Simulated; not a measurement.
# Ir2FeC6N6, a composed functional +U: a self-consistent calculation at fixed positions

Program: an electronic-structure code (development build), plane waves with its own PAW datasets. The cell is a known structure type with other elements put in, at an estimated volume. It was generated, and needn't be a real material.

## Input

Lengths are in Å, energies in eV and positions fractional. Keys for the starting density, mixing and convergence are left out.

```yaml
crystal:
  lattice:
    - [0.0, 5.097353, 5.097353]
    - [5.097353, 0.0, 5.097353]
    - [5.097353, 5.097353, 0.0]
  atoms:
    - { symbol: Ir, position: [0.5, 0.5, 0.5] }
    - { symbol: Ir, position: [0.25, 0.25, 0.25] }
    - { symbol: Fe, position: [0.0, 0.0, 0.0] }
    - { symbol: C, position: [0.81, 0.19, 0.19] }
    - { symbol: C, position: [0.81, 0.19, 0.81] }
    - { symbol: C, position: [0.19, 0.81, 0.81] }
    - { symbol: C, position: [0.19, 0.81, 0.19] }
    - { symbol: C, position: [0.81, 0.81, 0.19] }
    - { symbol: C, position: [0.19, 0.19, 0.81] }
    - { symbol: "N", position: [0.69, 0.31, 0.31] }
    - { symbol: "N", position: [0.69, 0.31, 0.69] }
    - { symbol: "N", position: [0.31, 0.69, 0.69] }
    - { symbol: "N", position: [0.31, 0.69, 0.31] }
    - { symbol: "N", position: [0.69, 0.69, 0.31] }
    - { symbol: "N", position: [0.31, 0.31, 0.69] }
kpoints:
  mp_grid: { grid: [3, 3, 3], shift: [0.0, 0.0, 0.0] }
magnetization:
  spin_polarized: false
scf:
  occupations: { method: fermi_dirac }
  lower_state_search: "off"
hamiltonian:
  pseudopotentials: { kind: paw }
  xc:
    exchange: { pbe: { weight: 1.0, kappa: 1.147, mu: 0.2391 } }
    correlation: lda
  hubbard:
    projectors: all-electron-ortho-atomic
    sites: [{ species: Fe, l: d, u_eff: 3.95 }]
basis:
  ecutwfc: 420
```

## Result

- Free energy: -32539.5465 eV per cell, -2169.3031 eV per atom (its zero depends on the PAW datasets)
- Energy extrapolated to zero smearing: -32539.2921 eV per cell
- Valence electrons: 104
- k-points at the start of the run: 4
- Spin: not polarised

Electrons near each atom are the smooth valence density's integral over a sphere (radii in Å: Ir 1.40, Fe 1.40, C 1.06, N 1.02). The spheres may overlap, only waves up to 11 Å⁻¹ are summed, and the values aren't ionic charges.

| Atom | Electrons |
|---|---|
| Ir 1 | 17.01 |
| Ir 2 | 15.28 |
| Fe 3 | 17.11 |
| C 4 | 4.39 |
| C 5 | 4.39 |
| C 6 | 4.39 |
| C 7 | 4.39 |
| C 8 | 4.39 |
| C 9 | 4.39 |
| N 10 | 5.36 |
| N 11 | 5.36 |
| N 12 | 5.36 |
| N 13 | 5.36 |
| N 14 | 5.36 |
| N 15 | 5.36 |

Eigenvalues of the Hubbard occupation matrices (for one spin):

- Fe 3 3d: 0.37 0.37 0.89 0.89 0.89

Long-wave Fourier components of the smooth valence density, as its integral over the cell times exp(-iG·r), in electrons:

| h k l | d, Å | Re | Im |
|---|---|---|---|
| 0 0 1 | 5.886 | -2.26 | -14.4 |
| 0 1 0 | 5.886 | -2.26 | -14.4 |
| 1 0 0 | 5.886 | -2.26 | -14.4 |
| 1 1 1 | 5.886 | -2.26 | 14.4 |
| 0 1 1 | 5.097 | 33.3 | 0.00 |
| 1 0 1 | 5.097 | 33.3 | 0.00 |
| 1 1 0 | 5.097 | 33.3 | 0.00 |
| 1 2 1 | 3.604 | 29.6 | 0.00 |
| 2 1 1 | 3.604 | 29.6 | 0.00 |
| 0 1 -1 | 3.604 | 29.6 | 0.00 |
| 1 0 -1 | 3.604 | 29.6 | 0.00 |
| 1 1 2 | 3.604 | 29.6 | 0.00 |
| 1 -1 0 | 3.604 | 29.6 | 0.00 |
| 0 1 2 | 3.074 | 2.08 | 10.2 |

This state isn't known to be the ground state.
